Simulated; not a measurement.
# BeCl4, a composed functional: a self-consistent calculation at fixed positions

Program: an electronic-structure code (development build), plane waves with its own PAW datasets. The system is an isolated atom, molecule or cluster in a periodic box.

## Input

Lengths are in Å, energies in eV and positions fractional. Keys for the starting density, mixing and convergence are left out.

```yaml
crystal:
  lattice:
    - [11.477255, 0.0, 0.0]
    - [0.0, 11.927155, 0.0]
    - [0.0, 0.0, 11.977631]
  atoms:
    - { symbol: Be, position: [0.514341815, 0.528877876, 0.498755713] }
    - { symbol: Cl, position: [0.388637722, 0.626021923, 0.477210339] }
    - { symbol: Cl, position: [0.601594509, 0.578927517, 0.627597933] }
    - { symbol: Cl, position: [0.611362278, 0.530472918, 0.372402067] }
    - { symbol: Cl, position: [0.458062877, 0.373978077, 0.529335437] }
kpoints:
  mp_grid: { grid: [1, 1, 1], shift: [0.0, 0.0, 0.0] }
magnetization:
  spin_polarized: false
scf:
  occupations: { method: fermi_dirac, width: 0.0298 }
  lower_state_search: "off"
hamiltonian:
  pseudopotentials: { kind: paw }
  xc: { exchange: r2scan, correlation: pbe }
basis:
  ecutwfc: 500
```

## Result

- Free energy: -4429.7782 eV per cell, -885.9556 eV per atom (its zero depends on the PAW datasets)
- Energy extrapolated to zero smearing: -4429.7213 eV per cell
- Valence electrons: 30
- k-points at the start of the run: 1
- Spin: not polarised

Electrons near each atom are the smooth valence density's integral over a sphere (radii in Å: Be 1.31, Cl 1.28). The spheres may overlap, only waves up to 11 Å⁻¹ are summed, and the values aren't ionic charges.

| Atom | Electrons |
|---|---|
| Be 1 | 3.38 |
| Cl 2 | 6.17 |
| Cl 3 | 6.13 |
| Cl 4 | 6.16 |
| Cl 5 | 6.11 |

Long-wave Fourier components of the smooth valence density, as its integral over the cell times exp(-iG·r), in electrons:

| h k l | d, Å | Re | Im |
|---|---|---|---|
| 0 0 1 | 11.978 | -24.3 | 0.26 |
| 0 1 0 | 11.927 | -23.6 | 4.77 |
| 1 0 0 | 11.477 | -23.8 | 2.40 |
| 0 1 1 | 8.452 | 18.9 | -2.99 |
| 0 1 -1 | 8.452 | 18.6 | -3.58 |
| 1 0 1 | 8.287 | 19.4 | -0.54 |
| 1 0 -1 | 8.287 | 19.5 | 0.65 |
| 1 1 0 | 8.270 | 17.8 | -6.20 |
| 1 -1 0 | 8.270 | 19.5 | -0.72 |
| 1 1 1 | 6.806 | -15.3 | 1.65 |
| 1 1 -1 | 6.806 | -14.4 | 4.10 |
| 1 -1 1 | 6.806 | -15.1 | 0.93 |
| 1 -1 -1 | 6.806 | -15.0 | -1.86 |
| 0 0 2 | 5.989 | 12.1 | -0.43 |

This state isn't known to be the ground state.
